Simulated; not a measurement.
# Ga6Tb2, PBE: a self-consistent calculation at fixed positions

Program: an electronic-structure code (development build), plane waves with its own PAW datasets. The cell matches entry 1523405 of the Crystallography Open Database, at 1.006 times its volume per atom.

## Input

Lengths are in Å, energies in eV and positions fractional. Keys for the starting density, mixing and convergence are left out.

```yaml
crystal:
  lattice:
    - [4.2930337, 0.0, 0.0]
    - [0.0, 8.58606741, 0.0]
    - [0.0, 0.0, 4.2930337]
  atoms:
    - { symbol: Ga, position: [0.0, 0.25, 0.5] }
    - { symbol: Ga, position: [0.0, 0.75, 0.5] }
    - { symbol: Ga, position: [0.5, 0.0, 0.5] }
    - { symbol: Ga, position: [0.5, 0.5, 0.5] }
    - { symbol: Ga, position: [0.5, 0.25, 0.0] }
    - { symbol: Ga, position: [0.5, 0.75, 0.0] }
    - { symbol: Tb, position: [0.0, 0.0, 0.0] }
    - { symbol: Tb, position: [0.0, 0.5, 0.0] }
kpoints:
  mp_grid: { grid: [4, 2, 4], shift: [0.5, 0.5, 0.5] }
magnetization:
  spin_polarized: true
scf:
  occupations: { method: gaussian, width: 0.0266 }
hamiltonian:
  pseudopotentials: { kind: paw }
  xc: pbe
basis:
  ecutwfc: 420
```

## Result

- Free energy: -42589.6812 eV per cell, -5323.7101 eV per atom (its zero depends on the PAW datasets)
- Energy extrapolated to zero smearing: -42589.6791 eV per cell
- Valence electrons: 116
- k-points at the start of the run: 16 (the crystal's symmetry wasn't imposed)
- Spin: collinear
- Total spin moment of the cell: about 0.0 μB

Electrons near each atom are the smooth valence density's integral over a sphere (radii in Å: Ga 1.40, Tb 1.40). The spheres may overlap, only waves up to 11 Å⁻¹ are summed, and the values aren't ionic charges. The spin moments are the program's own, from other spheres that don't overlap.

| Atom | Electrons | Spin moment, μB |
|---|---|---|
| Ga 1 | 11.98 | 0.00 |
| Ga 2 | 11.98 | 0.00 |
| Ga 3 | 11.98 | 0.03 |
| Ga 4 | 11.98 | -0.03 |
| Ga 5 | 11.98 | 0.00 |
| Ga 6 | 11.98 | 0.00 |
| Tb 7 | 16.90 | -5.92 |
| Tb 8 | 16.90 | 5.92 |

Long-wave Fourier components of the smooth valence density, as its integral over the cell times exp(-iG·r), in electrons:

| h k l | d, Å | Re | Im |
|---|---|---|---|
| 0 2 0 | 4.293 | 7.62 | 0.00 |
| 0 0 1 | 4.293 | 7.62 | 0.00 |
| 1 0 0 | 4.293 | 7.62 | 0.00 |
| 0 2 1 | 3.036 | 4.83 | 0.00 |
| 0 2 -1 | 3.036 | 4.83 | 0.00 |
| 1 2 0 | 3.036 | 4.83 | 0.00 |
| 1 -2 0 | 3.036 | 4.83 | 0.00 |
| 1 0 1 | 3.036 | 4.83 | 0.00 |
| 1 0 -1 | 3.036 | 4.83 | 0.00 |
| 1 2 1 | 2.479 | 67.7 | 0.00 |
| 1 2 -1 | 2.479 | 67.7 | 0.00 |
| 1 -2 1 | 2.479 | 67.7 | 0.00 |
| 1 -2 -1 | 2.479 | 67.7 | 0.00 |
| 0 4 0 | 2.147 | 60.3 | 0.00 |

This state isn't known to be the ground state. An open f shell has many self-consistent states, and a run often ends in a higher one.
